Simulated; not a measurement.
# Sc4B4Mg2, PBE: a self-consistent calculation at fixed positions

Program: an electronic-structure code (development build), plane waves with its own PAW datasets. The cell is a known structure type with other elements put in, then strained and with its atoms displaced. It was generated, and needn't be a real material.

## Input

Lengths are in Å, energies in eV and positions fractional. Keys for the starting density, mixing and convergence are left out.

```yaml
crystal:
  lattice:
    - [6.510233, -0.043552, -0.100892]
    - [-0.043552, 6.599868, 0.086018]
    - [-0.055207, 0.047068, 3.526431]
  atoms:
    - { symbol: Sc, position: [0.192483, 0.67109, 0.456116] }
    - { symbol: Sc, position: [0.320046, 0.166147, 0.539759] }
    - { symbol: Sc, position: [0.838238, 0.339807, 0.580765] }
    - { symbol: Sc, position: [0.665969, 0.842697, 0.504477] }
    - { symbol: B, position: [0.397874, 0.850635, 0.02849] }
    - { symbol: B, position: [0.104848, 0.364768, 0.996844] }
    - { symbol: B, position: [0.622974, 0.121747, 0.032311] }
    - { symbol: B, position: [0.875842, 0.633024, 0.024491] }
    - { symbol: Mg, position: [0.977524, 0.044175, 0.96556] }
    - { symbol: Mg, position: [0.490141, 0.543578, 0.993132] }
kpoints:
  mp_grid: { grid: [3, 3, 5], shift: [0.5, 0.5, 0.5] }
magnetization:
  spin_polarized: false
scf:
  occupations: { method: fermi_dirac }
  lower_state_search: "off"
hamiltonian:
  pseudopotentials: { kind: paw }
  xc: pbe
basis:
  ecutwfc: 420
```

## Result

- Free energy: -13014.2031 eV per cell, -1301.4203 eV per atom (its zero depends on the PAW datasets)
- Energy extrapolated to zero smearing: -13014.0881 eV per cell
- Valence electrons: 76
- k-points at the start of the run: 23
- Spin: not polarised

Electrons near each atom are the smooth valence density's integral over a sphere (radii in Å: Sc 1.40, B 1.15, Mg 1.40). The spheres may overlap, only waves up to 11 Å⁻¹ are summed, and the values aren't ionic charges.

| Atom | Electrons |
|---|---|
| Sc 1 | 9.64 |
| Sc 2 | 9.53 |
| Sc 3 | 9.74 |
| Sc 4 | 9.71 |
| B 5 | 2.70 |
| B 6 | 2.65 |
| B 7 | 2.55 |
| B 8 | 2.48 |
| Mg 9 | 9.31 |
| Mg 10 | 9.32 |

Long-wave Fourier components of the smooth valence density, as its integral over the cell times exp(-iG·r), in electrons:

| h k l | d, Å | Re | Im |
|---|---|---|---|
| 0 1 0 | 6.598 | 0.35 | 0.31 |
| 1 0 0 | 6.508 | -0.60 | 0.02 |
| 1 -1 0 | 4.663 | 2.87 | 8.67 |
| 1 1 0 | 4.604 | 4.47 | -4.76 |
| 0 0 1 | 3.524 | -5.33 | 4.59 |
| 0 2 0 | 3.299 | -1.10 | -6.98 |
| 2 0 0 | 3.254 | -0.41 | 3.87 |
| 0 1 1 | 3.143 | 5.23 | 0.43 |
| 1 0 -1 | 3.140 | 3.63 | 0.03 |
| 0 1 -1 | 3.075 | -6.98 | -1.52 |
| 1 0 1 | 3.060 | -2.52 | 3.67 |
| 1 -2 0 | 2.958 | 15.5 | 1.83 |
| 2 -1 0 | 2.933 | -13.3 | 0.06 |
| 1 2 0 | 2.928 | -15.6 | 2.97 |

This state isn't known to be the ground state.
